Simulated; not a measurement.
# SnB2O6Mg, a composed functional: a self-consistent calculation at fixed positions

Program: an electronic-structure code (development build), plane waves with its own PAW datasets. The cell is strained, with displaced atoms. It was generated, and needn't be a real material.

## Input

Lengths are in Å, energies in eV and positions fractional. Keys for the starting density, mixing and convergence are left out.

```yaml
crystal:
  lattice:
    - [2.340186, 4.057537, 0.002236]
    - [-2.320146, 4.045967, 0.010046]
    - [-2.335084, 1.352293, 4.931265]
  atoms:
    - { symbol: Sn, position: [0.512306, 0.978646, 0.511731] }
    - { symbol: B, position: [0.280001, 0.467979, 0.805824] }
    - { symbol: B, position: [0.718867, 0.541857, 0.178446] }
    - { symbol: O, position: [0.531922, 0.236711, 0.745974] }
    - { symbol: O, position: [0.241559, 0.782856, 0.738498] }
    - { symbol: O, position: [0.961835, 0.476897, 0.718681] }
    - { symbol: O, position: [0.461126, 0.74718, 0.279574] }
    - { symbol: O, position: [0.757573, 0.239413, 0.265404] }
    - { symbol: O, position: [0.033467, 0.473592, 0.290713] }
    - { symbol: Mg, position: [0.000389, 0.013655, 0.990871] }
kpoints:
  mp_grid: { grid: [5, 5, 4], shift: [0.5, 0.5, 0.5] }
magnetization:
  spin_polarized: false
scf:
  occupations: { method: fermi_dirac }
  lower_state_search: "off"
hamiltonian:
  pseudopotentials: { kind: paw }
  xc: { exchange: { pbe: 0.67, rpbe: 0.33 }, correlation: pbe }
basis:
  ecutwfc: 420
```

## Result

- Free energy: -11674.5376 eV per cell, -1167.4538 eV per atom (its zero depends on the PAW datasets)
- Energy extrapolated to zero smearing: -11674.5376 eV per cell
- Valence electrons: 66
- k-points at the start of the run: 50
- Spin: not polarised

Electrons near each atom are the smooth valence density's integral over a sphere (radii in Å: Sn 1.40, B 1.15, O 0.95, Mg 1.40). The spheres may overlap, only waves up to 11 Å⁻¹ are summed, and the values aren't ionic charges.

| Atom | Electrons |
|---|---|
| Sn 1 | 12.54 |
| B 2 | 5.67 |
| B 3 | 5.96 |
| O 4 | 5.98 |
| O 5 | 6.04 |
| O 6 | 5.83 |
| O 7 | 5.89 |
| O 8 | 6.08 |
| O 9 | 5.86 |
| Mg 10 | 9.53 |

Long-wave Fourier components of the smooth valence density, as the integral over the cell of the density times exp(-iG·r), in electrons:

| h k l | d, Å | Re | Im |
|---|---|---|---|
| 0 0 1 | 4.925 | -5.41 | 1.43 |
| 1 1 0 | 3.904 | 0.39 | -3.51 |
| 1 0 0 | 3.903 | -1.79 | 0.65 |
| 0 1 1 | 3.893 | -0.11 | -0.02 |
| 1 1 1 | 3.557 | 8.24 | 0.23 |
| 1 0 -1 | 3.553 | 7.07 | -0.17 |
| 0 1 0 | 3.532 | 5.54 | -0.98 |
| 0 1 2 | 2.729 | 21.8 | 1.17 |
| 1 0 1 | 2.727 | 19.5 | -0.64 |
| 1 1 -1 | 2.726 | 22.6 | 1.15 |
| 0 0 2 | 2.463 | -10.5 | 1.46 |
| 1 1 2 | 2.391 | -2.70 | 2.03 |
| 1 0 -2 | 2.389 | -0.65 | -0.42 |
| 0 1 -1 | 2.378 | 0.77 | -3.32 |

This state isn't known to be the ground state.
